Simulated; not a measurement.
# Os4Lu4Ge4, PBE: a self-consistent calculation at fixed positions

Program: an electronic-structure code (development build), plane waves with its own PAW datasets. The cell is a known structure type with other elements put in, then strained and with its atoms displaced. It was generated, and needn't be a real material.

## Input

Lengths are in Å, energies in eV and positions fractional. Keys for the starting density, mixing and convergence are left out.

```yaml
crystal:
  lattice:
    - [6.739192, 0.099164, 0.00617]
    - [0.062361, 4.18702, 0.017783]
    - [0.006967, 0.03193, 7.44085]
  atoms:
    - { symbol: Os, position: [0.33246, 0.226796, 0.422314] }
    - { symbol: Os, position: [0.171036, 0.791925, 0.934275] }
    - { symbol: Os, position: [0.856822, 0.236495, 0.076546] }
    - { symbol: Os, position: [0.661402, 0.747477, 0.568147] }
    - { symbol: Lu, position: [0.979219, 0.264974, 0.691124] }
    - { symbol: Lu, position: [0.526282, 0.746716, 0.165529] }
    - { symbol: Lu, position: [0.492499, 0.242999, 0.79862] }
    - { symbol: Lu, position: [0.022719, 0.745111, 0.301647] }
    - { symbol: Ge, position: [0.226552, 0.254714, 0.130278] }
    - { symbol: Ge, position: [0.294621, 0.744857, 0.624611] }
    - { symbol: Ge, position: [0.708621, 0.274648, 0.375615] }
    - { symbol: Ge, position: [0.782372, 0.715825, 0.891788] }
kpoints:
  mp_grid: { grid: [3, 4, 3], shift: [0.0, 0.0, 0.5] }
magnetization:
  spin_polarized: false
scf:
  occupations: { method: fermi_dirac }
  lower_state_search: "off"
hamiltonian:
  pseudopotentials: { kind: paw }
  xc: pbe
basis:
  ecutwfc: 420
```

## Result

- Free energy: -121652.5487 eV per cell, -10137.7124 eV per atom (its zero depends on the PAW datasets)
- Energy extrapolated to zero smearing: -121652.4208 eV per cell
- Valence electrons: 220
- k-points at the start of the run: 19
- Spin: not polarised

Electrons near each atom are the smooth valence density's integral over a sphere (radii in Å: Os 1.40, Lu 1.40, Ge 1.40). The spheres may overlap, only waves up to 11 Å⁻¹ are summed, and the values aren't ionic charges.

| Atom | Electrons |
|---|---|
| Os 1 | 15.05 |
| Os 2 | 14.99 |
| Os 3 | 15.09 |
| Os 4 | 15.01 |
| Lu 5 | 23.02 |
| Lu 6 | 23.07 |
| Lu 7 | 23.04 |
| Lu 8 | 23.07 |
| Ge 9 | 13.67 |
| Ge 10 | 13.48 |
| Ge 11 | 13.48 |
| Ge 12 | 13.46 |

Long-wave Fourier components of the smooth valence density, as its integral over the cell times exp(-iG·r), in electrons:

| h k l | d, Å | Re | Im |
|---|---|---|---|
| 0 0 1 | 7.441 | 3.63 | -1.23 |
| 1 0 0 | 6.737 | -1.41 | 0.69 |
| 1 0 1 | 4.998 | -1.04 | -2.61 |
| 1 0 -1 | 4.990 | 2.61 | 4.42 |
| 0 1 0 | 4.186 | -1.28 | -0.23 |
| 0 0 2 | 3.720 | -25.9 | -7.45 |
| 0 1 1 | 3.661 | 24.6 | 4.73 |
| 0 1 -1 | 3.635 | -19.6 | 5.44 |
| 1 1 0 | 3.603 | -1.61 | -8.34 |
| 1 -1 0 | 3.509 | -1.53 | -5.08 |
| 2 0 0 | 3.369 | 16.1 | -2.17 |
| 1 0 2 | 3.259 | -9.86 | 4.53 |
| 1 0 -2 | 3.254 | 3.54 | -1.38 |
| 1 1 1 | 3.254 | 3.72 | -2.72 |

This state isn't known to be the ground state.
